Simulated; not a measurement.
# SmBa2SbO6, PBE: a self-consistent calculation at fixed positions

Program: an electronic-structure code (development build), plane waves with its own PAW datasets. The cell matches entry 1535910 of the Crystallography Open Database, at 1.048 times its volume per atom.

## Input

Lengths are in Å, energies in eV and positions fractional. Keys for the starting density, mixing and convergence are left out.

```yaml
crystal:
  lattice:
    - [0.0, 4.318484, 4.318484]
    - [4.318484, 0.0, 4.318484]
    - [4.318484, 4.318484, 0.0]
  atoms:
    - { symbol: Sm, position: [0.5, 0.5, 0.5] }
    - { symbol: Ba, position: [0.25, 0.25, 0.25] }
    - { symbol: Ba, position: [0.75, 0.75, 0.75] }
    - { symbol: Sb, position: [0.0, 0.0, 0.0] }
    - { symbol: O, position: [0.765, 0.235, 0.235] }
    - { symbol: O, position: [0.235, 0.765, 0.235] }
    - { symbol: O, position: [0.235, 0.765, 0.765] }
    - { symbol: O, position: [0.765, 0.235, 0.765] }
    - { symbol: O, position: [0.235, 0.235, 0.765] }
    - { symbol: O, position: [0.765, 0.765, 0.235] }
kpoints:
  mp_grid: { grid: [4, 4, 4], shift: [0.0, 0.0, 0.0] }
magnetization:
  spin_polarized: false
scf:
  occupations: { method: fermi_dirac }
  lower_state_search: "off"
hamiltonian:
  pseudopotentials: { kind: paw }
  xc: pbe
basis:
  ecutwfc: 420
```

## Result

- Free energy: -30038.9797 eV per cell, -3003.8980 eV per atom (its zero depends on the PAW datasets)
- Energy extrapolated to zero smearing: -30038.5561 eV per cell
- Valence electrons: 87
- k-points at the start of the run: 8
- Spin: not polarised

Electrons near each atom are the smooth valence density's integral over a sphere (radii in Å: Sm 1.40, Ba 1.40, Sb 1.40, O 0.95). The spheres may overlap, only waves up to 11 Å⁻¹ are summed, and the values aren't ionic charges.

| Atom | Electrons |
|---|---|
| Sm 1 | 13.87 |
| Ba 2 | 7.33 |
| Ba 3 | 7.33 |
| Sb 4 | 13.71 |
| O 5 | 5.68 |
| O 6 | 5.68 |
| O 7 | 5.68 |
| O 8 | 5.68 |
| O 9 | 5.68 |
| O 10 | 5.68 |

Long-wave Fourier components of the smooth valence density, as its integral over the cell times exp(-iG·r), in electrons:

| h k l | d, Å | Re | Im |
|---|---|---|---|
| 0 0 1 | 4.987 | 2.58 | 0.00 |
| 0 1 0 | 4.987 | 2.58 | 0.00 |
| 1 0 0 | 4.987 | 2.58 | 0.00 |
| 1 1 1 | 4.987 | 2.58 | 0.00 |
| 0 1 1 | 4.319 | 22.0 | 0.00 |
| 1 0 1 | 4.319 | 22.0 | 0.00 |
| 1 1 0 | 4.319 | 22.0 | 0.00 |
| 0 1 -1 | 3.054 | 15.8 | 0.00 |
| 1 0 -1 | 3.054 | 15.8 | 0.00 |
| 1 1 2 | 3.054 | 15.8 | 0.00 |
| 1 2 1 | 3.054 | 15.8 | 0.00 |
| 1 -1 0 | 3.054 | 15.8 | 0.00 |
| 2 1 1 | 3.054 | 15.8 | 0.00 |
| 0 1 2 | 2.604 | -0.46 | 0.00 |

This state isn't known to be the ground state.
